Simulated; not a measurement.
# Sn4Ta10Ga2, r2SCAN: a self-consistent calculation at fixed positions

Program: an electronic-structure code (development build), plane waves with its own PAW datasets. The cell is a crystal's, with a point defect. It was generated, and needn't be a real material.

## Input

Lengths are in Å, energies in eV and positions fractional. Keys for the starting density, mixing and convergence are left out.

```yaml
crystal:
  lattice:
    - [0.082048, 0.047966, 5.40055]
    - [5.446193, -5.300903, 2.735121]
    - [5.521789, 5.458547, -2.567347]
  atoms:
    - { symbol: Sn, position: [0.696391, 0.514948, 0.842495] }
    - { symbol: Sn, position: [0.155863, 0.171404, 0.488538] }
    - { symbol: Sn, position: [0.348932, 0.489525, 0.16879] }
    - { symbol: Sn, position: [0.863461, 0.832351, 0.504882] }
    - { symbol: Ta, position: [0.259536, 0.006067, 0.996552] }
    - { symbol: Ga, position: [0.751732, 0.992775, 0.02486] }
    - { symbol: Ta, position: [0.753067, 0.500699, 0.516104] }
    - { symbol: Ta, position: [0.250462, 0.508076, 0.519814] }
    - { symbol: Ta, position: [0.206075, 0.865037, 0.296206] }
    - { symbol: Ta, position: [0.089567, 0.706865, 0.834699] }
    - { symbol: Ta, position: [0.756094, 0.139162, 0.722602] }
    - { symbol: Ga, position: [0.904584, 0.288627, 0.137489] }
    - { symbol: Ta, position: [0.267898, 0.295132, 0.874494] }
    - { symbol: Ta, position: [0.422755, 0.855478, 0.708309] }
    - { symbol: Ta, position: [0.73953, 0.703261, 0.144044] }
    - { symbol: Ta, position: [0.540567, 0.169862, 0.278845] }
kpoints:
  mp_grid: { grid: [4, 3, 3], shift: [0.0, 0.0, 0.0] }
magnetization:
  spin_polarized: false
scf:
  occupations: { method: methfessel_paxton, width: 0.0332 }
  lower_state_search: "off"
hamiltonian:
  pseudopotentials: { kind: paw }
  xc: r2scan
basis:
  ecutwfc: 500
```

## Result

- Free energy: -131174.5058 eV per cell, -8198.4066 eV per atom (its zero depends on the PAW datasets)
- Energy extrapolated to zero smearing: -131174.5054 eV per cell
- Valence electrons: 212
- k-points at the start of the run: 19
- Spin: not polarised

Electrons near each atom are the smooth valence density's integral over a sphere (radii in Å: Sn 1.40, Ta 1.40, Ga 1.40). The spheres may overlap, only waves up to 11 Å⁻¹ are summed, and the values aren't ionic charges.

| Atom | Electrons |
|---|---|
| Sn 1 | 12.57 |
| Sn 2 | 12.48 |
| Sn 3 | 12.56 |
| Sn 4 | 12.56 |
| Ta 5 | 11.45 |
| Ga 6 | 12.50 |
| Ta 7 | 11.18 |
| Ta 8 | 11.19 |
| Ta 9 | 10.99 |
| Ta 10 | 11.03 |
| Ta 11 | 10.92 |
| Ga 12 | 11.97 |
| Ta 13 | 11.09 |
| Ta 14 | 11.07 |
| Ta 15 | 11.02 |
| Ta 16 | 11.09 |

Long-wave Fourier components of the smooth valence density, as its integral over the cell times exp(-iG·r), in electrons:

| h k l | d, Å | Re | Im |
|---|---|---|---|
| 0 0 1 | 7.806 | 7.14 | -0.03 |
| 0 1 0 | 7.587 | 2.80 | -0.92 |
| 0 1 1 | 5.480 | 0.18 | -6.94 |
| 0 1 -1 | 5.401 | 12.8 | -2.05 |
| 1 1 0 | 4.901 | -0.56 | 1.55 |
| 1 0 0 | 4.862 | 3.56 | 1.16 |
| 1 1 -1 | 4.796 | -4.75 | 1.11 |
| 1 0 -1 | 4.786 | -3.82 | 4.61 |
| 0 0 2 | 3.903 | 7.32 | -7.13 |
| 0 2 0 | 3.793 | 4.96 | 0.56 |
| 1 1 1 | 3.712 | 5.50 | -3.07 |
| 1 0 1 | 3.682 | -8.97 | 6.28 |
| 1 2 0 | 3.634 | -8.91 | 4.51 |
| 1 -1 0 | 3.587 | 7.80 | -3.20 |

This state isn't known to be the ground state.
